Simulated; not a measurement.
# IrCd2Na3O5F, LDA: a self-consistent calculation at fixed positions

Program: an electronic-structure code (development build), plane waves with its own PAW datasets. The cell is a crystal's, with a point defect. It was generated, and needn't be a real material.

## Input

Lengths are in Å, energies in eV and positions fractional. Keys for the starting density, mixing and convergence are left out.

```yaml
crystal:
  lattice:
    - [2.77529, 4.941981, -0.004308]
    - [2.896567, -5.012183, -0.020791]
    - [1.967827, -0.033073, -5.33173]
  atoms:
    - { symbol: Ir, position: [0.001546, 0.996424, 0.983498] }
    - { symbol: Cd, position: [0.676798, 0.343634, 0.986918] }
    - { symbol: Cd, position: [0.346249, 0.681512, 0.997171] }
    - { symbol: Na, position: [0.503319, 0.497507, 0.494979] }
    - { symbol: Na, position: [0.820668, 0.154648, 0.498307] }
    - { symbol: Na, position: [0.171848, 0.83667, 0.489163] }
    - { symbol: O, position: [0.633245, 0.941226, 0.214561] }
    - { symbol: O, position: [0.062917, 0.360268, 0.797529] }
    - { symbol: O, position: [0.370535, 0.070144, 0.779681] }
    - { symbol: O, position: [0.953823, 0.638588, 0.210312] }
    - { symbol: O, position: [0.767028, 0.789251, 0.79195] }
    - { symbol: F, position: [0.210175, 0.203633, 0.204412] }
kpoints:
  mp_grid: { grid: [4, 4, 4], shift: [0.0, 0.5, 0.0] }
magnetization:
  spin_polarized: false
scf:
  occupations: { method: fermi_dirac }
  lower_state_search: "off"
hamiltonian:
  pseudopotentials: { kind: paw }
  xc: lda
basis:
  ecutwfc: 420
```

## Result

- Free energy: -35869.3953 eV per cell, -2989.1163 eV per atom (its zero depends on the PAW datasets)
- Energy extrapolated to zero smearing: -35869.2959 eV per cell
- Valence electrons: 121
- k-points at the start of the run: 32
- Spin: not polarised

Electrons near each atom are the smooth valence density's integral over a sphere (radii in Å: Ir 1.40, Cd 1.40, Na 1.40, O 0.95, F 0.96). The spheres may overlap, only waves up to 11 Å⁻¹ are summed, and the values aren't ionic charges.

| Atom | Electrons |
|---|---|
| Ir 1 | 16.45 |
| Cd 2 | 18.80 |
| Cd 3 | 18.88 |
| Na 4 | 8.41 |
| Na 5 | 8.47 |
| Na 6 | 8.45 |
| O 7 | 5.59 |
| O 8 | 5.61 |
| O 9 | 5.62 |
| O 10 | 5.59 |
| O 11 | 5.66 |
| F 12 | 6.73 |

Long-wave Fourier components of the smooth valence density, as its integral over the cell times exp(-iG·r), in electrons:

| h k l | d, Å | Re | Im |
|---|---|---|---|
| 0 0 1 | 5.323 | 33.1 | 1.40 |
| 1 -1 0 | 4.976 | 0.67 | -0.16 |
| 0 1 0 | 4.729 | 3.88 | 0.55 |
| 1 0 0 | 4.644 | 0.60 | 0.27 |
| 0 1 1 | 4.260 | -0.23 | 0.79 |
| 1 0 1 | 4.188 | -2.24 | -0.53 |
| 1 -1 -1 | 3.641 | -2.19 | -0.04 |
| 1 -1 1 | 3.629 | -2.52 | 0.70 |
| 0 1 -1 | 3.087 | -5.15 | 0.95 |
| 1 0 -1 | 3.067 | -0.67 | 0.95 |
| 1 -2 0 | 2.842 | 15.2 | 3.72 |
| 1 1 1 | 2.800 | 12.9 | -3.05 |
| 2 -1 0 | 2.786 | 12.2 | -2.83 |
| 1 -2 -1 | 2.732 | 29.3 | -1.55 |

This state isn't known to be the ground state.
